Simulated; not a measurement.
# S2CuSc, HSE06: a self-consistent calculation at fixed positions

Program: an electronic-structure code (development build), plane waves with its own PAW datasets. The cell is strained, with displaced atoms. It was generated, and needn't be a real material.

## Input

Lengths are in Å, energies in eV and positions fractional. Keys for the starting density, mixing and convergence are left out.

```yaml
crystal:
  lattice:
    - [1.847871, 3.173599, 0.000869]
    - [-1.849951, 3.1748, -0.001586]
    - [0.004009, -0.000676, 6.037927]
  atoms:
    - { symbol: S, position: [0.282569, 0.361615, 0.776416] }
    - { symbol: S, position: [0.742822, 0.63349, 0.246878] }
    - { symbol: Cu, position: [0.329477, 0.330728, 0.383316], spin: 1.0 }
    - { symbol: Sc, position: [0.02152, 0.031146, 0.973602] }
kpoints:
  mp_grid: { grid: [3, 3, 2], shift: [0, 0, 0] }
magnetization:
  spin_polarized: true
scf:
  occupations: { method: fermi_dirac }
hamiltonian:
  pseudopotentials: { kind: paw }
  xc: hse06
basis:
  ecutwfc: 420
```

## Result

The hybrid ran on the mesh above. Its free energy and density were then corrected to a 6×6×3 mesh, by adding the change that a PBE run showed between the two meshes.

- Free energy: -10570.3768 eV per cell, -2642.5942 eV per atom (its zero depends on the PAW datasets)
- Valence electrons: 42
- k-points at the start of the run: 10
- Spin: collinear, with every site's spin moment under 0.01 μB

Electrons near each atom are the smooth valence density's integral over a sphere (radii in Å: S 1.32, Cu 1.40, Sc 1.40). The spheres may overlap, only waves up to 11 Å⁻¹ are summed, and the values aren't ionic charges.

| Atom | Electrons |
|---|---|
| S 1 | 5.62 |
| S 2 | 5.70 |
| Cu 3 | 18.91 |
| Sc 4 | 9.74 |

Long-wave Fourier components of the smooth valence density, as the integral over the cell of the density times exp(-iG·r), in electrons:

| h k l | d, Å | Re | Im |
|---|---|---|---|
| 0 0 1 | 6.038 | -3.10 | -10.3 |
| 0 1 0 | 3.196 | -4.78 | -14.5 |
| 1 0 0 | 3.194 | -1.36 | -14.0 |
| 1 1 0 | 3.174 | -5.79 | 10.7 |
| 0 0 2 | 3.019 | 2.25 | 17.4 |
| 0 1 -1 | 2.826 | 15.1 | 2.09 |
| 1 0 1 | 2.825 | 7.25 | 13.3 |
| 0 1 1 | 2.823 | 5.96 | 13.4 |
| 1 0 -1 | 2.822 | 14.3 | 2.99 |
| 1 1 -1 | 2.810 | 5.91 | -16.7 |
| 1 1 1 | 2.809 | 15.7 | -4.27 |
| 0 1 -2 | 2.196 | -6.22 | 2.75 |
| 1 0 2 | 2.195 | 15.5 | -6.13 |
| 0 1 2 | 2.193 | 16.5 | -6.63 |

This state isn't known to be the ground state.
